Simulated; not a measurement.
# O4In2Rb2, PBE: a self-consistent calculation at fixed positions

Program: an electronic-structure code (development build), plane waves with its own PAW datasets. The cell is a known structure type with other elements put in, at an estimated volume. It was generated, and needn't be a real material.

## Input

Lengths are in Å, energies in eV and positions fractional. Keys for the starting density, mixing and convergence are left out.

```yaml
crystal:
  lattice:
    - [0.0, 4.129794, 4.129794]
    - [4.129794, 0.0, 4.129794]
    - [4.129794, 4.129794, 0.0]
  atoms:
    - { symbol: O, position: [0.125, 0.125, 0.125] }
    - { symbol: O, position: [0.625, 0.125, 0.125] }
    - { symbol: O, position: [0.125, 0.125, 0.625] }
    - { symbol: O, position: [0.125, 0.625, 0.125] }
    - { symbol: In, position: [0.0, 0.0, 0.0] }
    - { symbol: In, position: [0.25, 0.25, 0.25] }
    - { symbol: Rb, position: [0.5, 0.5, 0.5] }
    - { symbol: Rb, position: [0.75, 0.75, 0.75] }
kpoints:
  mp_grid: { grid: [4, 4, 4], shift: [0.0, 0.0, 0.0] }
magnetization:
  spin_polarized: false
scf:
  occupations: { method: fermi_dirac, width: 0.0261 }
  lower_state_search: "off"
hamiltonian:
  pseudopotentials: { kind: paw }
  xc: pbe
basis:
  ecutwfc: 420
```

## Result

- Free energy: -19993.4780 eV per cell, -2499.1847 eV per atom (its zero depends on the PAW datasets)
- Energy extrapolated to zero smearing: -19993.4780 eV per cell
- Valence electrons: 68
- k-points at the start of the run: 8
- Spin: not polarised

Electrons near each atom are the smooth valence density's integral over a sphere (radii in Å: O 0.95, In 1.40, Rb 1.40). The spheres may overlap, only waves up to 11 Å⁻¹ are summed, and the values aren't ionic charges.

| Atom | Electrons |
|---|---|
| O 1 | 5.96 |
| O 2 | 5.96 |
| O 3 | 5.96 |
| O 4 | 5.96 |
| In 5 | 13.68 |
| In 6 | 13.68 |
| Rb 7 | 7.45 |
| Rb 8 | 7.45 |

Long-wave Fourier components of the smooth valence density, as the integral over the cell of the density times exp(-iG·r), in electrons:

| h k l | d, Å | Re | Im |
|---|---|---|---|
| 0 0 1 | 4.769 | 11.7 | -11.7 |
| 0 1 0 | 4.769 | 11.7 | -11.7 |
| 1 0 0 | 4.769 | 11.7 | -11.7 |
| 1 1 1 | 4.769 | 11.7 | 11.7 |
| 0 1 -1 | 2.920 | 22.7 | 0.00 |
| 1 0 -1 | 2.920 | 22.7 | 0.00 |
| 1 1 2 | 2.920 | 22.7 | 0.00 |
| 1 2 1 | 2.920 | 22.7 | 0.00 |
| 1 -1 0 | 2.920 | 22.7 | 0.00 |
| 2 1 1 | 2.920 | 22.7 | 0.00 |
| 0 1 2 | 2.490 | -2.45 | -2.45 |
| 0 2 1 | 2.490 | -2.45 | -2.45 |
| 1 0 2 | 2.490 | -2.45 | -2.45 |
| 1 1 -1 | 2.490 | -2.45 | 2.45 |

This state isn't known to be the ground state.
